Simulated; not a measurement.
# O6B2Sc2, PBE: a self-consistent calculation at fixed positions

Program: an electronic-structure code (development build), plane waves with its own PAW datasets. The cell is strained, with displaced atoms. It was generated, and needn't be a real material.

## Input

Lengths are in Å, energies in eV and positions fractional. Keys for the starting density, mixing and convergence are left out.

```yaml
crystal:
  lattice:
    - [4.742078, 0.060583, -0.054503]
    - [-2.318573, 3.996425, 0.006048]
    - [-2.411948, 1.285714, 5.115445]
  atoms:
    - { symbol: O, position: [0.953371, 0.763443, 0.758668] }
    - { symbol: O, position: [0.242514, 0.424348, 0.76249] }
    - { symbol: O, position: [0.521719, 0.026334, 0.762213] }
    - { symbol: O, position: [0.037704, 0.272453, 0.236504] }
    - { symbol: O, position: [0.710297, 0.549677, 0.240985] }
    - { symbol: O, position: [0.443318, 0.969497, 0.232632] }
    - { symbol: B, position: [0.246582, 0.73708, 0.746691] }
    - { symbol: B, position: [0.754767, 0.249511, 0.257741] }
    - { symbol: Sc, position: [0.006549, 0.019106, 0.994] }
    - { symbol: Sc, position: [0.504723, 0.539863, 0.470247] }
kpoints:
  mp_grid: { grid: [5, 5, 4], shift: [0.5, 0.5, 0.0] }
magnetization:
  spin_polarized: false
scf:
  occupations: { method: fermi_dirac, width: 0.019 }
  lower_state_search: "off"
hamiltonian:
  pseudopotentials: { kind: paw }
  xc: pbe
basis:
  ecutwfc: 420
```

## Result

- Free energy: -8002.0295 eV per cell, -800.2030 eV per atom (its zero depends on the PAW datasets)
- Energy extrapolated to zero smearing: -8002.0295 eV per cell
- Valence electrons: 64
- k-points at the start of the run: 51
- Spin: not polarised

Electrons near each atom are the smooth valence density's integral over a sphere (radii in Å: O 0.95, B 1.15, Sc 1.40). The spheres may overlap, only waves up to 11 Å⁻¹ are summed, and the values aren't ionic charges.

| Atom | Electrons |
|---|---|
| O 1 | 5.85 |
| O 2 | 5.91 |
| O 3 | 5.93 |
| O 4 | 5.95 |
| O 5 | 5.88 |
| O 6 | 5.95 |
| B 7 | 5.03 |
| B 8 | 5.02 |
| Sc 9 | 10.29 |
| Sc 10 | 10.12 |

Long-wave Fourier components of the smooth valence density, as the integral over the cell of the density times exp(-iG·r), in electrons:

| h k l | d, Å | Re | Im |
|---|---|---|---|
| 0 0 1 | 5.094 | 2.58 | -1.16 |
| 1 0 0 | 3.963 | -0.96 | -1.05 |
| 1 -1 -1 | 3.920 | -0.52 | -0.45 |
| 0 1 0 | 3.902 | 0.45 | 0.37 |
| 1 0 -1 | 3.673 | 6.20 | -3.57 |
| 1 -1 0 | 3.550 | 8.29 | 1.93 |
| 0 1 1 | 3.547 | 7.25 | 0.19 |
| 1 -1 -2 | 2.796 | 16.2 | -1.03 |
| 0 1 -1 | 2.785 | 17.1 | -4.78 |
| 1 0 1 | 2.771 | 17.6 | 1.58 |
| 0 0 2 | 2.547 | -15.2 | 2.15 |
| 1 0 -2 | 2.487 | 0.81 | 2.08 |
| 0 1 2 | 2.423 | -0.44 | -0.71 |
| 1 -1 1 | 2.421 | 0.17 | -0.76 |

This state isn't known to be the ground state.
